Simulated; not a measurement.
# Ge4, r2SCAN: a self-consistent calculation at fixed positions

Program: an electronic-structure code (development build), plane waves with its own PAW datasets. The cell is a crystal's, with a point defect. It was generated, and needn't be a real material.

## Input

Lengths are in Å, energies in eV and positions fractional. Keys for the starting density, mixing and convergence are left out.

```yaml
crystal:
  lattice:
    - [-0.031204, -0.010874, 4.032916]
    - [3.234021, -3.316259, 2.000153]
    - [3.317846, 3.36888, -2.050205]
  atoms:
    - { symbol: Ge, position: [0.413574, 0.78801, 0.599142] }
    - { symbol: Ge, position: [0.231389, 0.376056, 0.803813] }
    - { symbol: Ge, position: [0.599205, 0.203139, 0.382552] }
    - { symbol: Ge, position: [0.837302, 0.592567, 0.204941] }
kpoints:
  mp_grid: { grid: [5, 4, 4], shift: [0.5, 0.5, 0.0] }
magnetization:
  spin_polarized: false
scf:
  occupations: { method: fermi_dirac, width: 0.0112 }
  lower_state_search: "off"
hamiltonian:
  pseudopotentials: { kind: paw }
  xc: r2scan
basis:
  ecutwfc: 500
```

## Result

- Free energy: -17209.3403 eV per cell, -4302.3351 eV per atom (its zero depends on the PAW datasets)
- Energy extrapolated to zero smearing: -17209.3399 eV per cell
- Valence electrons: 56
- k-points at the start of the run: 40
- Spin: not polarised

Electrons near each atom are the smooth valence density's integral over a sphere (radii in Å: Ge 1.40). The spheres may overlap, only waves up to 11 Å⁻¹ are summed, and the values aren't ionic charges.

| Atom | Electrons |
|---|---|
| Ge 1 | 12.66 |
| Ge 2 | 12.66 |
| Ge 3 | 12.69 |
| Ge 4 | 12.68 |

Long-wave Fourier components of the smooth valence density, as its integral over the cell times exp(-iG·r), in electrons:

| h k l | d, Å | Re | Im |
|---|---|---|---|
| 0 0 1 | 4.712 | -11.0 | -1.24 |
| 0 1 0 | 4.638 | -11.9 | -1.62 |
| 1 1 -1 | 3.459 | -12.3 | 0.75 |
| 1 0 -1 | 3.458 | -10.1 | 2.49 |
| 1 0 0 | 3.444 | -10.7 | -0.75 |
| 1 1 0 | 3.411 | -11.0 | 1.97 |
| 0 1 -1 | 3.337 | -8.70 | -2.38 |
| 0 1 1 | 3.275 | -9.05 | -0.87 |
| 1 1 -2 | 2.417 | 33.3 | -3.18 |
| 1 0 -2 | 2.404 | -7.41 | 1.23 |
| 1 0 1 | 2.390 | 32.7 | -3.72 |
| 1 -1 0 | 2.386 | -7.04 | -0.91 |
| 1 2 -1 | 2.381 | -5.35 | 0.60 |
| 1 -1 -1 | 2.379 | 32.3 | -6.77 |

This state isn't known to be the ground state.
